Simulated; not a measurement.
# Er2Pt4, PBE: a self-consistent calculation at fixed positions

Program: an electronic-structure code (development build), plane waves with its own PAW datasets. The cell matches entry 1524291 of the Crystallography Open Database, at 1.050 times its volume per atom.

## Input

Lengths are in Å, energies in eV and positions fractional. Keys for the starting density, mixing and convergence are left out.

```yaml
crystal:
  lattice:
    - [0.0, 3.849546, 3.849546]
    - [3.849546, 0.0, 3.849546]
    - [3.849546, 3.849546, 0.0]
  atoms:
    - { symbol: Er, position: [0.0, 0.0, 0.0] }
    - { symbol: Er, position: [0.25, 0.25, 0.25] }
    - { symbol: Pt, position: [0.625, 0.625, 0.625] }
    - { symbol: Pt, position: [0.125, 0.625, 0.625] }
    - { symbol: Pt, position: [0.625, 0.625, 0.125] }
    - { symbol: Pt, position: [0.625, 0.125, 0.625] }
kpoints:
  mp_grid: { grid: [4, 4, 4], shift: [0.0, 0.0, 0.0] }
magnetization:
  spin_polarized: false
scf:
  occupations: { method: fermi_dirac }
  lower_state_search: "off"
hamiltonian:
  pseudopotentials: { kind: paw }
  xc: pbe
basis:
  ecutwfc: 420
```

## Result

- Free energy: -74270.6683 eV per cell, -12378.4447 eV per atom (its zero depends on the PAW datasets)
- Energy extrapolated to zero smearing: -74270.0573 eV per cell
- Valence electrons: 116
- k-points at the start of the run: 8
- Spin: not polarised

Electrons near each atom are the smooth valence density's integral over a sphere (radii in Å: Er 1.40, Pt 1.40). The spheres may overlap, only waves up to 11 Å⁻¹ are summed, and the values aren't ionic charges.

| Atom | Electrons |
|---|---|
| Er 1 | 20.01 |
| Er 2 | 20.01 |
| Pt 3 | 17.07 |
| Pt 4 | 17.07 |
| Pt 5 | 17.07 |
| Pt 6 | 17.07 |

Long-wave Fourier components of the smooth valence density, as its integral over the cell times exp(-iG·r), in electrons:

| h k l | d, Å | Re | Im |
|---|---|---|---|
| 0 0 1 | 4.445 | -2.32 | 2.32 |
| 0 1 0 | 4.445 | -2.32 | 2.32 |
| 1 0 0 | 4.445 | -2.32 | 2.32 |
| 1 1 1 | 4.445 | -2.32 | -2.32 |
| 0 1 -1 | 2.722 | 27.1 | 0.00 |
| 1 0 -1 | 2.722 | 27.1 | 0.00 |
| 1 1 2 | 2.722 | 27.1 | 0.00 |
| 1 2 1 | 2.722 | 27.1 | 0.00 |
| 1 -1 0 | 2.722 | 27.1 | 0.00 |
| 2 1 1 | 2.722 | 27.1 | 0.00 |
| 0 1 2 | 2.321 | 23.4 | 23.4 |
| 0 2 1 | 2.321 | 23.4 | 23.4 |
| 1 0 2 | 2.321 | 23.4 | 23.4 |
| 1 1 -1 | 2.321 | 23.4 | -23.4 |

This state isn't known to be the ground state.
